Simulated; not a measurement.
# Ti2B4, PBE: a self-consistent calculation at fixed positions

Program: an electronic-structure code (development build), plane waves with its own PAW datasets. The cell is a known structure type with other elements put in, at an estimated volume. It was generated, and needn't be a real material.

## Input

Lengths are in Å, energies in eV and positions fractional. Keys for the starting density, mixing and convergence are left out.

```yaml
crystal:
  lattice:
    - [-3.48910983, 2.02204026, 0.0]
    - [0.0, 2.02204026, 3.61069501]
    - [3.48910983, 2.02204026, 0.0]
  atoms:
    - { symbol: Ti, position: [0.0, 0.0, 0.0], spin: 1, spin_axis: [0.86521, 0.50141, 0.0] }
    - { symbol: Ti, position: [0.75, 0.5, 0.25], spin: 1, spin_axis: [0.86521, 0.50141, 0.0] }
    - { symbol: B, position: [0.667, 0.0, 0.333] }
    - { symbol: B, position: [0.333, 0.0, 0.667] }
    - { symbol: B, position: [0.083, 0.5, 0.917] }
    - { symbol: B, position: [0.417, 0.5, 0.583] }
kpoints:
  mp_grid: { grid: [6, 5, 6], shift: [0.0, 0.0, 0.0] }
magnetization:
  noncollinear: true
  spin_orbit: false
scf:
  occupations: { method: cold, width: 0.1305 }
hamiltonian:
  pseudopotentials: { kind: paw }
  xc: pbe
basis:
  ecutwfc: 420
```

## Result

- Free energy: -5618.8719 eV per cell, -936.4786 eV per atom (its zero depends on the PAW datasets)
- Energy extrapolated to zero smearing: -5618.8708 eV per cell
- Valence electrons: 36
- k-points at the start of the run: 55
- Spin: spinor wavefunctions, with every site's spin moment under 0.01 μB

Electrons near each atom are the smooth valence density's integral over a sphere (radii in Å: Ti 1.40, B 1.15). The spheres may overlap, only waves up to 11 Å⁻¹ are summed, and the values aren't ionic charges.

| Atom | Electrons |
|---|---|
| Ti 1 | 12.05 |
| Ti 2 | 12.05 |
| B 3 | 2.94 |
| B 4 | 2.95 |
| B 5 | 2.94 |
| B 6 | 2.95 |

Long-wave Fourier components of the smooth valence density, as its integral over the cell times exp(-iG·r), in electrons:

| h k l | d, Å | Re | Im |
|---|---|---|---|
| 0 0 1 | 3.149 | 6.24 | -6.24 |
| 0 1 1 | 3.149 | 6.24 | 6.24 |
| 1 0 0 | 3.149 | 6.24 | 6.24 |
| 1 1 0 | 3.149 | 6.24 | -6.24 |
| 1 1 -1 | 2.509 | 10.5 | 0.00 |
| 1 -1 -1 | 2.509 | 10.5 | 0.00 |
| 0 1 -1 | 1.983 | 4.24 | -4.24 |
| 0 2 1 | 1.983 | 4.24 | -4.24 |
| 1 2 0 | 1.983 | 4.24 | 4.24 |
| 1 -1 0 | 1.983 | 4.24 | -4.24 |
| 1 0 -2 | 1.942 | 5.53 | -5.53 |
| 1 -1 -2 | 1.942 | 5.53 | 5.53 |
| 2 0 -1 | 1.942 | 5.53 | -5.53 |
| 2 1 -1 | 1.942 | 5.53 | 5.53 |

This state isn't known to be the ground state.
